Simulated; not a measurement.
# AuCr2S4, r2SCAN +U: a self-consistent calculation at fixed positions

Program: an electronic-structure code (development build), plane waves with its own PAW datasets. The cell is a known structure type with other elements put in, at an estimated volume. It was generated, and needn't be a real material.

## Input

Lengths are in Å, energies in eV and positions fractional. Keys for the starting density, mixing and convergence are left out.

```yaml
crystal:
  lattice:
    - [0.0, 3.50460137, 0.0]
    - [6.08693806, 0.0, 0.0]
    - [-2.9388744, 1.75230068, -5.7068227]
  atoms:
    - { symbol: Au, position: [0.5, 0.5, 0.0] }
    - { symbol: Cr, position: [0.242, 0.7673, 0.516] }
    - { symbol: Cr, position: [0.758, 0.2327, 0.484] }
    - { symbol: S, position: [0.87, 0.478, 0.26] }
    - { symbol: S, position: [0.13, 0.522, 0.74] }
    - { symbol: S, position: [0.381, 0.942, 0.238] }
    - { symbol: S, position: [0.619, 0.058, 0.762] }
kpoints:
  mp_grid: { grid: [5, 4, 3], shift: [0.0, 0.5, 0.0] }
magnetization:
  spin_polarized: true
scf:
  occupations: { method: fermi_dirac, width: 0.0617 }
hamiltonian:
  pseudopotentials: { kind: paw }
  xc: r2scan
  hubbard:
    projectors: all-electron-ortho-atomic
    sites: [{ species: Cr, l: d, u_eff: 4.4 }]
basis:
  ecutwfc: 500
```

## Result

- Free energy: -23551.0955 eV per cell, -3364.4422 eV per atom (its zero depends on the PAW datasets)
- Energy extrapolated to zero smearing: -23551.0758 eV per cell
- Valence electrons: 71
- k-points at the start of the run: 30
- Spin: collinear
- Total spin moment of the cell: about 6.3 μB

Electrons near each atom are the smooth valence density's integral over a sphere (radii in Å: Au 1.40, Cr 1.40, S 1.32). The spheres may overlap, only waves up to 11 Å⁻¹ are summed, and the values aren't ionic charges. The spin moments are the program's own, from other spheres that don't overlap.

| Atom | Electrons | Spin moment, μB |
|---|---|---|
| Au 1 | 18.13 | -0.04 |
| Cr 2 | 13.20 | 3.32 |
| Cr 3 | 13.20 | 3.32 |
| S 4 | 5.52 | -0.18 |
| S 5 | 5.52 | -0.18 |
| S 6 | 5.44 | -0.25 |
| S 7 | 5.44 | -0.25 |

Long-wave Fourier components of the smooth valence density, as its integral over the cell times exp(-iG·r), in electrons:

| h k l | d, Å | Re | Im |
|---|---|---|---|
| 0 0 1 | 5.707 | -7.82 | 0.00 |
| 0 1 0 | 5.412 | -13.9 | 0.00 |
| 0 1 -1 | 5.330 | -17.0 | 0.00 |
| 1 0 0 | 3.350 | -12.0 | 0.00 |
| 1 0 1 | 3.350 | -12.0 | 0.00 |
| 0 1 1 | 3.253 | -14.4 | 0.00 |
| 0 1 -2 | 3.200 | -14.0 | 0.00 |
| 0 2 -1 | 3.043 | 25.5 | 0.00 |
| 1 1 0 | 3.037 | 25.1 | 0.00 |
| 1 -1 1 | 3.037 | 25.1 | 0.00 |
| 0 0 2 | 2.853 | 19.4 | 0.00 |
| 0 2 0 | 2.706 | 1.06 | 0.00 |
| 1 1 1 | 2.691 | -13.8 | 0.00 |
| 1 -1 0 | 2.691 | -13.8 | 0.00 |

This state isn't known to be the ground state.
